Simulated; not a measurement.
# I6Tl2Pb2, PBE: a self-consistent calculation at fixed positions

Program: an electronic-structure code (development build), plane waves with its own PAW datasets. The cell matches entry 7221381 of the Crystallography Open Database, at 1.010 times its volume per atom.

## Input

Lengths are in Å, energies in eV and positions fractional. Keys for the starting density, mixing and convergence are left out.

```yaml
crystal:
  lattice:
    - [4.639738, 0.0, 0.0]
    - [2.319869, -7.466216, 0.0]
    - [0.0, 0.0, -11.894784]
  atoms:
    - { symbol: I, position: [0.9224, 0.1552, 0.75] }
    - { symbol: I, position: [0.0776, 0.8448, 0.25] }
    - { symbol: Tl, position: [0.2489, 0.5022, 0.75] }
    - { symbol: Tl, position: [0.7511, 0.4978, 0.25] }
    - { symbol: I, position: [0.6436, 0.7128, 0.9435] }
    - { symbol: I, position: [0.3564, 0.2872, 0.4435] }
    - { symbol: I, position: [0.3564, 0.2872, 0.0565] }
    - { symbol: I, position: [0.6436, 0.7128, 0.5565] }
    - { symbol: Pb, position: [0.0, 0.0, 0.0] }
    - { symbol: Pb, position: [0.0, 0.0, 0.5] }
kpoints:
  mp_grid: { grid: [4, 3, 2], shift: [0.0, 0.0, 0.0] }
magnetization:
  spin_polarized: false
scf:
  occupations: { method: fermi_dirac, width: 0.023 }
  lower_state_search: "off"
hamiltonian:
  pseudopotentials: { kind: paw }
  xc: pbe
basis:
  ecutwfc: 420
```

## Result

- Free energy: -91785.1572 eV per cell, -9178.5157 eV per atom (its zero depends on the PAW datasets)
- Energy extrapolated to zero smearing: -91785.1572 eV per cell
- Valence electrons: 156
- k-points at the start of the run: 14
- Spin: not polarised

Electrons near each atom are the smooth valence density's integral over a sphere (radii in Å: I 1.40, Tl 1.40, Pb 1.40). The spheres may overlap, only waves up to 11 Å⁻¹ are summed, and the values aren't ionic charges.

| Atom | Electrons |
|---|---|
| I 1 | 15.09 |
| I 2 | 15.09 |
| Tl 3 | 11.12 |
| Tl 4 | 11.12 |
| I 5 | 15.08 |
| I 6 | 15.08 |
| I 7 | 15.08 |
| I 8 | 15.08 |
| Pb 9 | 11.82 |
| Pb 10 | 11.82 |

Long-wave Fourier components of the smooth valence density, as its integral over the cell times exp(-iG·r), in electrons:

| h k l | d, Å | Re | Im |
|---|---|---|---|
| 0 1 0 | 7.466 | 4.71 | 0.00 |
| 0 1 1 | 6.324 | 4.21 | 0.00 |
| 0 1 -1 | 6.324 | -4.21 | 0.00 |
| 0 0 2 | 5.947 | 16.6 | 0.00 |
| 0 1 2 | 4.652 | 15.3 | 0.00 |
| 0 1 -2 | 4.652 | 15.3 | 0.00 |
| 1 0 0 | 4.431 | 10.7 | 0.00 |
| 1 1 0 | 4.431 | 10.7 | 0.00 |
| 1 0 1 | 4.152 | -7.74 | 0.00 |
| 1 0 -1 | 4.152 | 7.74 | 0.00 |
| 1 1 1 | 4.152 | 7.74 | 0.00 |
| 1 1 -1 | 4.152 | -7.74 | 0.00 |
| 0 2 0 | 3.733 | -16.8 | 0.00 |
| 0 2 1 | 3.562 | 29.1 | 0.00 |

This state isn't known to be the ground state.
